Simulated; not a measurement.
# Cl8Li5SmCo, PBEsol: a self-consistent calculation at fixed positions

Program: an electronic-structure code (development build), plane waves with its own PAW datasets. The cell is a crystal's, with a point defect. It was generated, and needn't be a real material.

## Input

Lengths are in Å, energies in eV and positions fractional. Keys for the starting density, mixing and convergence are left out.

```yaml
crystal:
  lattice:
    - [0.001192, 5.350401, 5.293883]
    - [5.314135, 0.007438, 5.287637]
    - [5.327122, 5.357141, -0.005549]
  atoms:
    - { symbol: Cl, position: [0.763556, 0.230519, 0.239254] }
    - { symbol: Cl, position: [0.229994, 0.767297, 0.244296] }
    - { symbol: Cl, position: [0.251114, 0.742416, 0.745135] }
    - { symbol: Cl, position: [0.74463, 0.248185, 0.755851] }
    - { symbol: Cl, position: [0.235704, 0.237752, 0.761657] }
    - { symbol: Cl, position: [0.775693, 0.770367, 0.221154] }
    - { symbol: Cl, position: [0.244973, 0.266538, 0.253918] }
    - { symbol: Cl, position: [0.739647, 0.766472, 0.742513] }
    - { symbol: Li, position: [0.501177, 0.002372, 0.988605] }
    - { symbol: Li, position: [0.476356, 0.994706, 0.520529] }
    - { symbol: Li, position: [0.995839, 0.484831, 0.522099] }
    - { symbol: Li, position: [0.004719, 0.486631, 0.997471] }
    - { symbol: Sm, position: [0.474855, 0.515501, 0.004501] }
    - { symbol: Li, position: [0.990683, 0.987786, 0.520643] }
    - { symbol: Co, position: [0.995122, 0.994429, 0.99614] }
kpoints:
  mp_grid: { grid: [3, 3, 3], shift: [0.5, 0.5, 0.0] }
magnetization:
  spin_polarized: false
scf:
  occupations: { method: fermi_dirac }
  lower_state_search: "off"
hamiltonian:
  pseudopotentials: { kind: paw }
  xc: pbesol
basis:
  ecutwfc: 420
```

## Result

- Free energy: -22757.1108 eV per cell, -1517.1407 eV per atom (its zero depends on the PAW datasets)
- Energy extrapolated to zero smearing: -22756.5440 eV per cell
- Valence electrons: 104
- k-points at the start of the run: 14
- Spin: not polarised

Electrons near each atom are the smooth valence density's integral over a sphere (radii in Å: Cl 1.28, Li 1.40, Sm 1.40, Co 1.39). The spheres may overlap, only waves up to 11 Å⁻¹ are summed, and the values aren't ionic charges.

| Atom | Electrons |
|---|---|
| Cl 1 | 6.22 |
| Cl 2 | 6.25 |
| Cl 3 | 6.26 |
| Cl 4 | 6.24 |
| Cl 5 | 6.21 |
| Cl 6 | 6.22 |
| Cl 7 | 6.28 |
| Cl 8 | 6.26 |
| Li 9 | 2.51 |
| Li 10 | 2.52 |
| Li 11 | 2.52 |
| Li 12 | 2.50 |
| Sm 13 | 13.90 |
| Li 14 | 2.51 |
| Co 15 | 16.31 |

Long-wave Fourier components of the smooth valence density, as its integral over the cell times exp(-iG·r), in electrons:

| h k l | d, Å | Re | Im |
|---|---|---|---|
| 0 0 1 | 6.154 | 28.3 | 1.24 |
| 1 1 1 | 6.145 | 28.8 | 1.61 |
| 1 0 0 | 6.144 | 7.23 | -1.82 |
| 0 1 0 | 6.134 | 7.19 | 1.61 |
| 1 0 1 | 5.350 | 0.72 | -1.86 |
| 0 1 1 | 5.320 | 0.76 | 1.98 |
| 1 1 0 | 5.293 | 21.3 | 3.42 |
| 1 1 2 | 3.777 | 18.5 | 0.07 |
| 1 -1 0 | 3.767 | 18.3 | 4.03 |
| 2 1 1 | 3.763 | 1.78 | -1.08 |
| 0 1 -1 | 3.763 | 1.65 | 0.70 |
| 1 0 -1 | 3.757 | 1.88 | 0.76 |
| 1 2 1 | 3.748 | 1.48 | -0.27 |
| 1 0 2 | 3.224 | 6.22 | -0.78 |

This state isn't known to be the ground state.
